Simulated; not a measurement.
# Ga2Pt6, r2SCAN: a self-consistent calculation at fixed positions

Program: an electronic-structure code (development build), plane waves with its own PAW datasets. The cell is a known structure type with other elements put in, at an estimated volume. It was generated, and needn't be a real material.

## Input

Lengths are in Å, energies in eV and positions fractional. Keys for the starting density, mixing and convergence are left out.

```yaml
crystal:
  lattice:
    - [5.443721, 0.0, 0.0]
    - [-2.721861, 4.714401, 0.0]
    - [-2.721861, 1.571467, 4.702975]
  atoms:
    - { symbol: Ga, position: [0.0, 0.0, 0.0] }
    - { symbol: Ga, position: [0.5, 0.5, 0.5] }
    - { symbol: Pt, position: [0.1424, 0.6425, 0.2499] }
    - { symbol: Pt, position: [0.3575, 0.25, 0.2499] }
    - { symbol: Pt, position: [0.75, 0.8576, 0.2499] }
    - { symbol: Pt, position: [0.8576, 0.3575, 0.7501] }
    - { symbol: Pt, position: [0.6425, 0.75, 0.7501] }
    - { symbol: Pt, position: [0.25, 0.1424, 0.7501] }
kpoints:
  mp_grid: { grid: [4, 4, 4], shift: [0.0, 0.0, 0.0] }
magnetization:
  spin_polarized: false
scf:
  occupations: { method: fermi_dirac }
  lower_state_search: "off"
hamiltonian:
  pseudopotentials: { kind: paw }
  xc: r2scan
basis:
  ecutwfc: 500
```

## Result

- Free energy: -82783.4342 eV per cell, -10347.9293 eV per atom (its zero depends on the PAW datasets)
- Energy extrapolated to zero smearing: -82783.3927 eV per cell
- Valence electrons: 134
- k-points at the start of the run: 14
- Spin: not polarised

Electrons near each atom are the smooth valence density's integral over a sphere (radii in Å: Ga 1.40, Pt 1.40). The spheres may overlap, only waves up to 11 Å⁻¹ are summed, and the values aren't ionic charges.

| Atom | Electrons |
|---|---|
| Ga 1 | 16.64 |
| Ga 2 | 16.62 |
| Pt 3 | 17.63 |
| Pt 4 | 17.63 |
| Pt 5 | 17.63 |
| Pt 6 | 17.63 |
| Pt 7 | 17.63 |
| Pt 8 | 17.63 |

Long-wave Fourier components of the smooth valence density, as its integral over the cell times exp(-iG·r), in electrons:

| h k l | d, Å | Re | Im |
|---|---|---|---|
| 0 0 1 | 4.703 | 0.05 | 0.00 |
| 0 1 1 | 3.920 | 35.5 | 0.00 |
| 1 0 -1 | 3.920 | 35.5 | 0.00 |
| 1 -1 0 | 3.920 | 35.5 | 0.00 |
| 0 1 -1 | 2.824 | 5.95 | 0.00 |
| 1 0 1 | 2.824 | 5.95 | 0.00 |
| 1 -1 -2 | 2.824 | 5.95 | 0.00 |
| 1 -2 -1 | 2.722 | -9.24 | 0.00 |
| 2 -1 -1 | 2.722 | -9.24 | 0.00 |
| 1 1 0 | 2.722 | -9.24 | 0.00 |
| 2 -1 -2 | 2.356 | 36.8 | 0.00 |
| 1 1 1 | 2.356 | 36.8 | 0.00 |
| 1 1 -1 | 2.356 | -36.8 | 0.00 |
| 1 -2 0 | 2.356 | 36.8 | 0.00 |

This state isn't known to be the ground state.
